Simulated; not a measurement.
# Cu2O6V2, PBEsol: a self-consistent calculation at fixed positions

Program: an electronic-structure code (development build), plane waves with its own PAW datasets. The cell is disordered. It was generated, and needn't be a real material.

## Input

Lengths are in Å, energies in eV and positions fractional. Keys for the starting density, mixing and convergence are left out.

```yaml
crystal:
  lattice:
    - [4.760539, 0.304939, 0.941617]
    - [-0.203339, 4.643139, -0.212044]
    - [0.116633, 0.850558, 4.74709]
  atoms:
    - { symbol: Cu, position: [0.066743, 0.101256, 0.370913] }
    - { symbol: Cu, position: [0.707317, 0.736324, 0.33677] }
    - { symbol: O, position: [0.396668, 0.800347, 0.856238] }
    - { symbol: O, position: [0.042791, 0.855603, 0.973243] }
    - { symbol: O, position: [0.603595, 0.336044, 0.609332] }
    - { symbol: O, position: [0.014367, 0.488212, 0.059288] }
    - { symbol: O, position: [0.702366, 0.998742, 0.732305] }
    - { symbol: O, position: [0.211685, 0.181678, 0.908177] }
    - { symbol: V, position: [0.177889, 0.567475, 0.580693] }
    - { symbol: V, position: [0.587074, 0.284548, 0.087537] }
kpoints:
  mp_grid: { grid: [4, 4, 4], shift: [0.5, 0.5, 0.5] }
magnetization:
  spin_polarized: false
scf:
  occupations: { method: methfessel_paxton, width: 0.0621 }
  lower_state_search: "off"
hamiltonian:
  pseudopotentials: { kind: paw }
  xc: pbesol
basis:
  ecutwfc: 420
```

## Result

- Free energy: -22291.5821 eV per cell, -2229.1582 eV per atom (its zero depends on the PAW datasets)
- Energy extrapolated to zero smearing: -22291.5822 eV per cell
- Valence electrons: 100
- k-points at the start of the run: 32
- Spin: not polarised

Electrons near each atom are the smooth valence density's integral over a sphere (radii in Å: Cu 1.40, O 0.95, V 1.40). The spheres may overlap, only waves up to 11 Å⁻¹ are summed, and the values aren't ionic charges.

| Atom | Electrons |
|---|---|
| Cu 1 | 18.55 |
| Cu 2 | 18.60 |
| O 3 | 5.42 |
| O 4 | 5.49 |
| O 5 | 5.47 |
| O 6 | 5.53 |
| O 7 | 5.44 |
| O 8 | 5.50 |
| V 9 | 11.85 |
| V 10 | 11.79 |

Long-wave Fourier components of the smooth valence density, as its integral over the cell times exp(-iG·r), in electrons:

| h k l | d, Å | Re | Im |
|---|---|---|---|
| 1 0 0 | 4.737 | 8.04 | 3.37 |
| 0 0 1 | 4.660 | -7.56 | -12.5 |
| 0 1 0 | 4.612 | 4.64 | 0.34 |
| 1 0 1 | 3.775 | 6.09 | -9.84 |
| 0 1 1 | 3.516 | 0.73 | -10.3 |
| 1 -1 0 | 3.336 | 16.4 | 1.46 |
| 1 1 0 | 3.273 | -1.08 | -1.69 |
| 0 1 -1 | 3.082 | -1.02 | -3.08 |
| 1 1 1 | 3.061 | -13.8 | 11.5 |
| 1 0 -1 | 3.000 | -18.8 | 5.24 |
| 1 -1 1 | 2.799 | -17.8 | -37.0 |
| 1 -1 -1 | 2.634 | -10.1 | 9.72 |
| 1 1 -1 | 2.411 | 14.9 | -0.38 |
| 2 0 0 | 2.368 | -1.23 | -33.3 |

This state isn't known to be the ground state.
